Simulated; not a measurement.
# Br10Ag2B2, r2SCAN: a self-consistent calculation at fixed positions

Program: an electronic-structure code (development build), plane waves with its own PAW datasets. The cell is a known structure type with other elements put in, then strained and with its atoms displaced. It was generated, and needn't be a real material.

## Input

Lengths are in Å, energies in eV and positions fractional. Keys for the starting density, mixing and convergence are left out.

```yaml
crystal:
  lattice:
    - [8.817733, -0.027142, 0.153538]
    - [-0.027142, 8.760835, -0.07916]
    - [0.091937, -0.0474, 5.310185]
  atoms:
    - { symbol: Br, position: [0.31986, 0.59033, 0.197364] }
    - { symbol: Br, position: [0.90648, 0.320641, 0.204821] }
    - { symbol: Br, position: [0.193964, 0.89967, 0.185155] }
    - { symbol: Br, position: [0.588342, 0.194713, 0.196961] }
    - { symbol: Br, position: [0.685093, 0.40366, 0.806906] }
    - { symbol: Br, position: [0.093329, 0.682555, 0.805077] }
    - { symbol: Br, position: [0.808649, 0.095312, 0.81226] }
    - { symbol: Br, position: [0.398707, 0.811905, 0.810881] }
    - { symbol: Br, position: [0.242171, 0.241507, 0.68953] }
    - { symbol: Br, position: [0.747436, 0.762758, 0.298122] }
    - { symbol: Ag, position: [0.244449, 0.257212, 0.192415] }
    - { symbol: Ag, position: [0.757596, 0.745001, 0.79823] }
    - { symbol: B, position: [0.245575, 0.745468, 0.999119] }
    - { symbol: B, position: [0.754234, 0.254933, 0.006632] }
kpoints:
  mp_grid: { grid: [2, 2, 4], shift: [0.0, 0.0, 0.0] }
magnetization:
  spin_polarized: false
scf:
  occupations: { method: fermi_dirac }
  lower_state_search: "off"
hamiltonian:
  pseudopotentials: { kind: paw }
  xc: r2scan
basis:
  ecutwfc: 500
```

## Result

- Free energy: -43449.4494 eV per cell, -3103.5321 eV per atom (its zero depends on the PAW datasets)
- Energy extrapolated to zero smearing: -43449.2774 eV per cell
- Valence electrons: 114
- k-points at the start of the run: 12
- Spin: not polarised

Electrons near each atom are the smooth valence density's integral over a sphere (radii in Å: Br 1.40, Ag 1.40, B 1.15). The spheres may overlap, only waves up to 11 Å⁻¹ are summed, and the values aren't ionic charges.

| Atom | Electrons |
|---|---|
| Br 1 | 6.30 |
| Br 2 | 6.34 |
| Br 3 | 6.48 |
| Br 4 | 6.33 |
| Br 5 | 6.35 |
| Br 6 | 6.38 |
| Br 7 | 6.39 |
| Br 8 | 6.42 |
| Br 9 | 6.04 |
| Br 10 | 6.04 |
| Ag 11 | 17.80 |
| Ag 12 | 17.79 |
| B 13 | 4.31 |
| B 14 | 4.10 |

Long-wave Fourier components of the smooth valence density, as its integral over the cell times exp(-iG·r), in electrons:

| h k l | d, Å | Re | Im |
|---|---|---|---|
| 1 0 0 | 8.814 | 1.18 | -0.37 |
| 0 1 0 | 8.760 | -1.66 | -0.09 |
| 1 -1 0 | 6.231 | 16.8 | 0.01 |
| 1 1 0 | 6.195 | -17.3 | 0.40 |
| 0 0 1 | 5.307 | 26.0 | -0.12 |
| 1 0 1 | 4.618 | -26.4 | 0.09 |
| 0 1 -1 | 4.575 | 26.4 | -0.65 |
| 0 1 1 | 4.504 | -27.1 | 0.50 |
| 1 0 -1 | 4.479 | 26.4 | -1.77 |
| 2 0 0 | 4.407 | -49.9 | 0.36 |
| 0 2 0 | 4.380 | -49.8 | 1.30 |
| 1 -1 1 | 4.116 | -0.24 | -0.32 |
| 1 1 1 | 4.054 | 3.26 | 0.17 |
| 1 1 -1 | 4.007 | 2.75 | 0.27 |

This state isn't known to be the ground state.
